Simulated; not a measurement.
# SrGaHGe, a composed functional: a self-consistent calculation at fixed positions

Program: an electronic-structure code (development build), plane waves with its own PAW datasets. The cell is a known structure type with other elements put in, at an estimated volume. It was generated, and needn't be a real material.

## Input

Lengths are in Å, energies in eV and positions fractional. Keys for the starting density, mixing and convergence are left out.

```yaml
crystal:
  lattice:
    - [2.109086, 3.653044, 0.0]
    - [-2.109086, 3.653044, 0.0]
    - [0.0, 0.0, 5.038421]
  atoms:
    - { symbol: Sr, position: [0.0, 0.0, 0.0] }
    - { symbol: Ga, position: [0.6667, 0.6666, 0.5494] }
    - { symbol: H, position: [0.6667, 0.6666, 0.9031] }
    - { symbol: Ge, position: [0.3333, 0.3334, 0.4444] }
kpoints:
  mp_grid: { grid: [5, 5, 4], shift: [0.0, 0.0, 0.5] }
magnetization:
  spin_polarized: false
scf:
  occupations: { method: gaussian, width: 0.1403 }
  lower_state_search: "off"
hamiltonian:
  pseudopotentials: { kind: paw }
  xc: { exchange: rpw86, correlation: pbe }
basis:
  ecutwfc: 420
```

## Result

- Free energy: -11739.4826 eV per cell, -2934.8706 eV per atom (its zero depends on the PAW datasets)
- Energy extrapolated to zero smearing: -11739.4826 eV per cell
- Valence electrons: 38
- k-points at the start of the run: 30
- Spin: not polarised

Electrons near each atom are the smooth valence density's integral over a sphere (radii in Å: Sr 1.40, Ga 1.40, H 0.66, Ge 1.40). The spheres may overlap, only waves up to 11 Å⁻¹ are summed, and the values aren't ionic charges.

| Atom | Electrons |
|---|---|
| Sr 1 | 8.03 |
| Ga 2 | 12.24 |
| H 3 | 0.70 |
| Ge 4 | 13.11 |

Long-wave Fourier components of the smooth valence density, as its integral over the cell times exp(-iG·r), in electrons:

| h k l | d, Å | Re | Im |
|---|---|---|---|
| 0 0 1 | 5.038 | -14.1 | -0.23 |
| 0 1 0 | 3.653 | -5.23 | 0.01 |
| 1 0 0 | 3.653 | -5.21 | 0.01 |
| 1 1 0 | 3.653 | -5.21 | -0.01 |
| 0 1 1 | 2.958 | 7.42 | 1.01 |
| 0 1 -1 | 2.958 | 18.7 | 0.84 |
| 1 0 1 | 2.958 | 7.41 | 1.01 |
| 1 0 -1 | 2.958 | 18.7 | 0.84 |
| 1 1 1 | 2.958 | 18.7 | -0.84 |
| 1 1 -1 | 2.958 | 7.41 | -1.01 |
| 0 0 2 | 2.519 | 17.2 | 1.38 |
| 1 2 0 | 2.109 | 17.9 | 0.00 |
| 1 -1 0 | 2.109 | 17.9 | 0.00 |
| 2 1 0 | 2.109 | 17.9 | 0.00 |

This state isn't known to be the ground state.
